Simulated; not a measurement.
# OC2H4, PBE: a self-consistent calculation at fixed positions

Program: an electronic-structure code (development build), plane waves with its own PAW datasets. The system is an isolated atom, molecule or cluster in a periodic box.

## Input

Lengths are in Å, energies in eV and positions fractional. Keys for the starting density, mixing and convergence are left out.

```yaml
crystal:
  lattice:
    - [14.272999, 0.0, 0.0]
    - [0.0, 13.081574, 0.0]
    - [0.0, 0.0, 13.525957]
  atoms:
    - { symbol: O, position: [0.434247369, 0.445795816, 0.420571717] }
    - { symbol: C, position: [0.452080754, 0.50745102, 0.494524085] }
    - { symbol: C, position: [0.55340104, 0.499363565, 0.534534911] }
    - { symbol: H, position: [0.398559178, 0.553823439, 0.515679] }
    - { symbol: H, position: [0.55957419, 0.434858593, 0.577152536] }
    - { symbol: H, position: [0.601440822, 0.506340586, 0.479548065] }
    - { symbol: H, position: [0.559155375, 0.565141407, 0.579428283] }
kpoints:
  mp_grid: { grid: [1, 1, 1], shift: [0.0, 0.0, 0.0] }
magnetization:
  spin_polarized: false
scf:
  occupations: { method: fixed }
  lower_state_search: "off"
hamiltonian:
  pseudopotentials: { kind: paw }
  xc: pbe
basis:
  ecutwfc: 420
```

## Result

- Free energy: -1131.5812 eV per cell, -161.6545 eV per atom (its zero depends on the PAW datasets)
- Valence electrons: 18
- k-points at the start of the run: 1
- Spin: not polarised

Electrons near each atom are the smooth valence density's integral over a sphere (radii in Å: O 0.95, C 1.06, H 0.66). The spheres may overlap, only waves up to 11 Å⁻¹ are summed, and the values aren't ionic charges.

| Atom | Electrons |
|---|---|
| O 1 | 5.75 |
| C 2 | 4.73 |
| C 3 | 4.80 |
| H 4 | 0.97 |
| H 5 | 0.95 |
| H 6 | 0.96 |
| H 7 | 0.92 |

Long-wave Fourier components of the smooth valence density, as its integral over the cell times exp(-iG·r), in electrons:

| h k l | d, Å | Re | Im |
|---|---|---|---|
| 1 0 0 | 14.273 | -16.2 | -1.61 |
| 0 0 1 | 13.526 | -16.5 | -1.42 |
| 0 1 0 | 13.082 | -17.0 | -1.59 |
| 1 0 1 | 9.818 | 13.2 | 2.63 |
| 1 0 -1 | 9.818 | 16.6 | 0.14 |
| 1 1 0 | 9.644 | 14.7 | 2.92 |
| 1 -1 0 | 9.644 | 15.9 | 0.00 |
| 0 1 1 | 9.403 | 14.6 | 2.61 |
| 0 1 -1 | 9.403 | 16.6 | 0.02 |
| 1 1 1 | 7.852 | -11.0 | -3.19 |
| 1 1 -1 | 7.852 | -16.1 | -1.73 |
| 1 -1 1 | 7.852 | -13.9 | -1.58 |
| 1 -1 -1 | 7.852 | -15.2 | 1.49 |
| 2 0 0 | 7.136 | 11.5 | 2.78 |

This state isn't known to be the ground state.
